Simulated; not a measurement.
# SiLiGa, PBE0 with spin-orbit coupling: a self-consistent calculation at fixed positions

Program: an electronic-structure code (development build), plane waves with its own PAW datasets. The cell is strained, with displaced atoms. It was generated, and needn't be a real material.

## Input

Lengths are in Å, energies in eV and positions fractional. Keys for the starting density, mixing and convergence are left out.

```yaml
crystal:
  lattice:
    - [-0.047952, 3.077538, 2.980857]
    - [2.975694, -0.022727, 2.955632]
    - [3.009625, 3.086243, -0.056657]
  atoms:
    - { symbol: Si, position: [0.359708, 0.517068, 0.551822] }
    - { symbol: Li, position: [0.903455, 0.054766, 0.048394] }
    - { symbol: Ga, position: [0.269349, 0.194053, 0.281174] }
kpoints:
  mp_grid: { grid: [3, 3, 3], shift: [0, 0, 0] }
magnetization:
  noncollinear: true
  spin_orbit: true
scf:
  occupations: { method: fermi_dirac, width: 0.0472 }
hamiltonian:
  pseudopotentials: { kind: paw_fr }
  xc: pbe0
basis:
  ecutwfc: 420
```

## Result

The hybrid ran on the mesh above. Its free energy and density were then corrected to a 5×5×5 mesh, by adding the change that a PBE run showed between the two meshes.

- Free energy: -4623.7131 eV per cell, -1541.2377 eV per atom (its zero depends on the PAW datasets)
- Valence electrons: 20
- k-points at the start of the run: 14
- Spin: spinor wavefunctions, with every site's spin moment under 0.01 μB

Electrons near each atom are the smooth valence density's integral over a sphere (radii in Å: Si 1.40, Li 1.40, Ga 1.40). The spheres may overlap, only waves up to 11 Å⁻¹ are summed, and the values aren't ionic charges.

| Atom | Electrons |
|---|---|
| Si 1 | 3.20 |
| Li 2 | 2.82 |
| Ga 3 | 12.16 |

Long-wave Fourier components of the smooth valence density, as the integral over the cell of the density times exp(-iG·r), in electrons:

| h k l | d, Å | Re | Im |
|---|---|---|---|
| 0 0 1 | 3.543 | -1.54 | -9.78 |
| 1 0 0 | 3.530 | -0.56 | -9.76 |
| 0 1 0 | 3.489 | 3.69 | -9.74 |
| 1 1 1 | 3.454 | 0.25 | 8.99 |
| 1 0 1 | 3.093 | -6.03 | 4.05 |
| 0 1 1 | 3.016 | -6.60 | -2.99 |
| 1 1 0 | 2.996 | -6.34 | -0.88 |
| 1 -1 0 | 2.164 | 7.53 | -2.00 |
| 0 1 -1 | 2.163 | 7.90 | 3.77 |
| 1 0 -1 | 2.155 | 8.31 | 1.84 |
| 1 1 2 | 2.154 | 8.74 | -1.69 |
| 2 1 1 | 2.141 | 8.57 | 0.26 |
| 1 2 1 | 2.097 | 8.01 | 2.10 |
| 1 0 2 | 1.863 | 4.85 | 5.56 |

This state isn't known to be the ground state.
